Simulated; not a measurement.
# Hg2Ag2V2O8, a composed functional: a self-consistent calculation at fixed positions

Program: an electronic-structure code (development build), plane waves with its own PAW datasets. The cell is disordered. It was generated, and needn't be a real material.

## Input

Lengths are in Å, energies in eV and positions fractional. Keys for the starting density, mixing and convergence are left out.

```yaml
crystal:
  lattice:
    - [6.757437, -0.20388, -0.801377]
    - [-0.890853, 4.88292, -0.302958]
    - [-0.419981, 0.018754, 6.386328]
  atoms:
    - { symbol: Hg, position: [0.045384, 0.44985, 0.39974] }
    - { symbol: Hg, position: [0.457613, 0.392575, 0.544767] }
    - { symbol: Ag, position: [0.61722, 0.920412, 0.787381] }
    - { symbol: Ag, position: [0.990035, 0.873926, 0.688786] }
    - { symbol: V, position: [0.768522, 0.460121, 0.00754] }
    - { symbol: V, position: [0.278947, 0.631105, 0.064926] }
    - { symbol: O, position: [0.588767, 0.041459, 0.353399] }
    - { symbol: O, position: [0.146548, 0.042687, 0.399893] }
    - { symbol: O, position: [0.371521, 0.908287, 0.474457] }
    - { symbol: O, position: [0.995933, 0.37897, 0.755406] }
    - { symbol: O, position: [0.331634, 0.090185, 0.873102] }
    - { symbol: O, position: [0.278799, 0.690297, 0.683557] }
    - { symbol: O, position: [0.024749, 0.921625, 0.116008] }
    - { symbol: O, position: [0.68568, 0.861389, 0.160586] }
kpoints:
  mp_grid: { grid: [3, 4, 3], shift: [0.5, 0.0, 0.0] }
magnetization:
  spin_polarized: false
scf:
  occupations: { method: methfessel_paxton, width: 0.0456 }
  lower_state_search: "off"
hamiltonian:
  pseudopotentials: { kind: paw }
  xc: { exchange: { slater: 0.59, b88: 0.41 }, correlation: pbe }
basis:
  ecutwfc: 420
```

## Result

- Free energy: -52340.4147 eV per cell, -3738.6010 eV per atom (its zero depends on the PAW datasets)
- Energy extrapolated to zero smearing: -52340.4144 eV per cell
- Valence electrons: 152
- k-points at the start of the run: 19
- Spin: not polarised

Electrons near each atom are the smooth valence density's integral over a sphere (radii in Å: Hg 1.40, Ag 1.40, V 1.40, O 0.95). The spheres may overlap, only waves up to 11 Å⁻¹ are summed, and the values aren't ionic charges.

| Atom | Electrons |
|---|---|
| Hg 1 | 18.59 |
| Hg 2 | 18.50 |
| Ag 3 | 17.99 |
| Ag 4 | 17.88 |
| V 5 | 11.44 |
| V 6 | 11.31 |
| O 7 | 5.27 |
| O 8 | 5.35 |
| O 9 | 5.33 |
| O 10 | 5.33 |
| O 11 | 5.29 |
| O 12 | 5.42 |
| O 13 | 5.24 |
| O 14 | 5.29 |

Long-wave Fourier components of the smooth valence density, as its integral over the cell times exp(-iG·r), in electrons:

| h k l | d, Å | Re | Im |
|---|---|---|---|
| 1 0 0 | 6.541 | 3.69 | -8.42 |
| 0 0 1 | 6.269 | -16.2 | 19.6 |
| 1 0 -1 | 5.047 | 4.37 | 24.0 |
| 0 1 0 | 4.854 | 1.02 | 13.8 |
| 1 -1 0 | 4.367 | -8.99 | 5.24 |
| 1 0 1 | 4.139 | -6.60 | 9.97 |
| 0 1 -1 | 4.008 | 14.0 | -1.60 |
| 0 1 1 | 3.688 | -4.90 | 27.6 |
| 1 -1 -1 | 3.677 | -9.97 | -6.85 |
| 1 1 0 | 3.554 | -6.87 | 13.4 |
| 1 -1 1 | 3.496 | -3.07 | 10.7 |
| 1 1 -1 | 3.344 | 10.7 | -15.2 |
| 2 0 0 | 3.270 | 20.4 | -9.75 |
| 2 0 -1 | 3.165 | -31.2 | -9.97 |

This state isn't known to be the ground state.
